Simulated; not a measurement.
# SrF6Al, a composed functional: a self-consistent calculation at fixed positions

Program: an electronic-structure code (development build), plane waves with its own PAW datasets. The cell is a known structure type with other elements put in, then strained and with its atoms displaced. It was generated, and needn't be a real material.

## Input

Lengths are in Å, energies in eV and positions fractional. Keys for the starting density, mixing and convergence are left out.

```yaml
crystal:
  lattice:
    - [3.58046, 2.064139, 2.299327]
    - [-3.545829, 2.035289, 2.271398]
    - [-0.00767, -4.104909, 2.29028]
  atoms:
    - { symbol: Sr, position: [0.507673, 0.474996, 0.503279] }
    - { symbol: F, position: [0.23956, 0.892418, 0.25437] }
    - { symbol: F, position: [0.29506, 0.262464, 0.885192] }
    - { symbol: F, position: [0.891658, 0.23881, 0.25939] }
    - { symbol: F, position: [0.756702, 0.133249, 0.741647] }
    - { symbol: F, position: [0.105672, 0.740941, 0.755827] }
    - { symbol: F, position: [0.725548, 0.701758, 0.073939] }
    - { symbol: Al, position: [0.022713, 0.012328, 0.989144] }
kpoints:
  mp_grid: { grid: [2, 2, 2], shift: [0, 0, 0] }
magnetization:
  spin_polarized: false
scf:
  occupations: { method: fermi_dirac, width: 0.0378 }
hamiltonian:
  pseudopotentials: { kind: paw }
  xc: { exchange: pbe, correlation: pbe, exx: { coeff: 0.445 } }
total_charge: 1
basis:
  ecutwfc: 420
```

## Result

The hybrid ran on the mesh above. Its free energy and density were then corrected to a 4×4×4 mesh, by adding the change that a PBE run showed between the two meshes.

- Free energy: -8942.3874 eV per cell, -1117.7984 eV per atom (its zero depends on the PAW datasets)
- Valence electrons: 54
- k-points at the start of the run: 8
- Spin: not polarised

Electrons near each atom are the smooth valence density's integral over a sphere (radii in Å: Sr 1.40, F 0.96, Al 1.40). The spheres may overlap, only waves up to 11 Å⁻¹ are summed, and the values aren't ionic charges.

| Atom | Electrons |
|---|---|
| Sr 1 | 7.87 |
| F 2 | 6.68 |
| F 3 | 6.71 |
| F 4 | 6.65 |
| F 5 | 6.65 |
| F 6 | 6.69 |
| F 7 | 6.55 |
| Al 8 | 5.27 |

Long-wave Fourier components of the smooth valence density, as its integral over the cell times exp(-iG·r), in electrons:

| h k l | d, Å | Re | Im |
|---|---|---|---|
| 1 0 0 | 4.609 | 2.38 | 0.33 |
| 0 0 1 | 4.585 | 4.33 | 1.63 |
| 0 1 0 | 4.560 | 1.50 | -2.20 |
| 1 0 -1 | 3.568 | 2.09 | 0.83 |
| 1 -1 0 | 3.563 | 2.85 | -3.61 |
| 0 1 -1 | 3.543 | 1.09 | 3.06 |
| 1 0 1 | 3.005 | 4.84 | -0.70 |
| 1 1 0 | 2.994 | 9.73 | -0.08 |
| 0 1 1 | 2.993 | 5.41 | 0.90 |
| 1 -1 -1 | 2.814 | 4.31 | -1.16 |
| 1 -1 1 | 2.812 | 5.61 | -1.13 |
| 1 1 -1 | 2.806 | 5.39 | 0.29 |
| 2 0 0 | 2.305 | -12.0 | 0.54 |
| 0 0 2 | 2.292 | -11.7 | 1.48 |

This state isn't known to be the ground state.
